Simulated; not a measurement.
# GaMn3N, PBE with spin-orbit coupling: a self-consistent calculation at fixed positions

Program: an electronic-structure code (development build), plane waves with its own PAW datasets. The cell matches entry 1009074 of the Crystallography Open Database, at 1.044 times its volume per atom.

## Input

Lengths are in Å, energies in eV and positions fractional. Keys for the starting density, mixing and convergence are left out.

```yaml
crystal:
  lattice:
    - [3.955017, 0.0, 0.0]
    - [0.0, 3.955017, 0.0]
    - [0.0, 0.0, 3.955017]
  atoms:
    - { symbol: Ga, position: [0.0, 0.0, 0.0] }
    - { symbol: Mn, position: [0.0, 0.5, 0.5], spin: 4.5, spin_axis: [0.44721, 0.0, 0.89443] }
    - { symbol: Mn, position: [0.5, 0.0, 0.5], spin: 4.5, spin_axis: [0.44721, 0.0, -0.89443] }
    - { symbol: Mn, position: [0.5, 0.5, 0.0], spin: 4.5, spin_axis: [0.44721, 0.0, 0.89443] }
    - { symbol: "N", position: [0.5, 0.5, 0.5] }
kpoints:
  mp_grid: { grid: [5, 5, 5], shift: [0.5, 0.5, 0.5] }
magnetization:
  noncollinear: true
  spin_orbit: true
scf:
  occupations: { method: fermi_dirac, width: 0.0191 }
hamiltonian:
  pseudopotentials: { kind: paw_fr }
  xc: pbe
basis:
  ecutwfc: 420
```

## Result

- Free energy: -15865.5193 eV per cell, -3173.1039 eV per atom (its zero depends on the PAW datasets)
- Energy extrapolated to zero smearing: -15865.5174 eV per cell
- Valence electrons: 63
- k-points at the start of the run: 39
- Spin: spinor wavefunctions
- Total spin moment of the cell: about (0.0, 0.0, 0.0) μB

Electrons near each atom are the smooth valence density's integral over a sphere (radii in Å: Ga 1.40, Mn 1.40, N 1.02). The spheres may overlap, only waves up to 11 Å⁻¹ are summed, and the values aren't ionic charges. The spin moments are the program's own, under a smooth weight round each atom that overlaps its neighbours', so an atom can show some of a neighbour's spin and they needn't add up to the total.

| Atom | Electrons | Spin moment (x, y, z), μB |
|---|---|---|
| Ga 1 | 12.08 | 0.00, 0.00, 0.00 |
| Mn 2 | 14.78 | 0.74, 0.00, 2.45 |
| Mn 3 | 14.78 | 1.75, 0.00, -1.87 |
| Mn 4 | 14.78 | -2.49, 0.00, -0.58 |
| N 5 | 5.14 | 0.00, 0.00, 0.00 |

Long-wave Fourier components of the smooth valence density, as its integral over the cell times exp(-iG·r), in electrons:

| h k l | d, Å | Re | Im |
|---|---|---|---|
| 0 0 1 | 3.955 | -5.52 | 0.00 |
| 0 1 0 | 3.955 | -5.52 | 0.00 |
| 1 0 0 | 3.955 | -5.52 | 0.00 |
| 0 1 1 | 2.797 | 1.93 | 0.00 |
| 0 1 -1 | 2.797 | 1.93 | 0.00 |
| 1 0 1 | 2.797 | 1.93 | 0.00 |
| 1 0 -1 | 2.797 | 1.93 | 0.00 |
| 1 1 0 | 2.797 | 1.93 | 0.00 |
| 1 -1 0 | 2.797 | 1.93 | 0.00 |
| 1 1 1 | 2.283 | 30.5 | 0.00 |
| 1 1 -1 | 2.283 | 30.5 | 0.00 |
| 1 -1 1 | 2.283 | 30.5 | 0.00 |
| 1 -1 -1 | 2.283 | 30.5 | 0.00 |
| 0 0 2 | 1.978 | 31.1 | 0.00 |

This state isn't known to be the ground state.
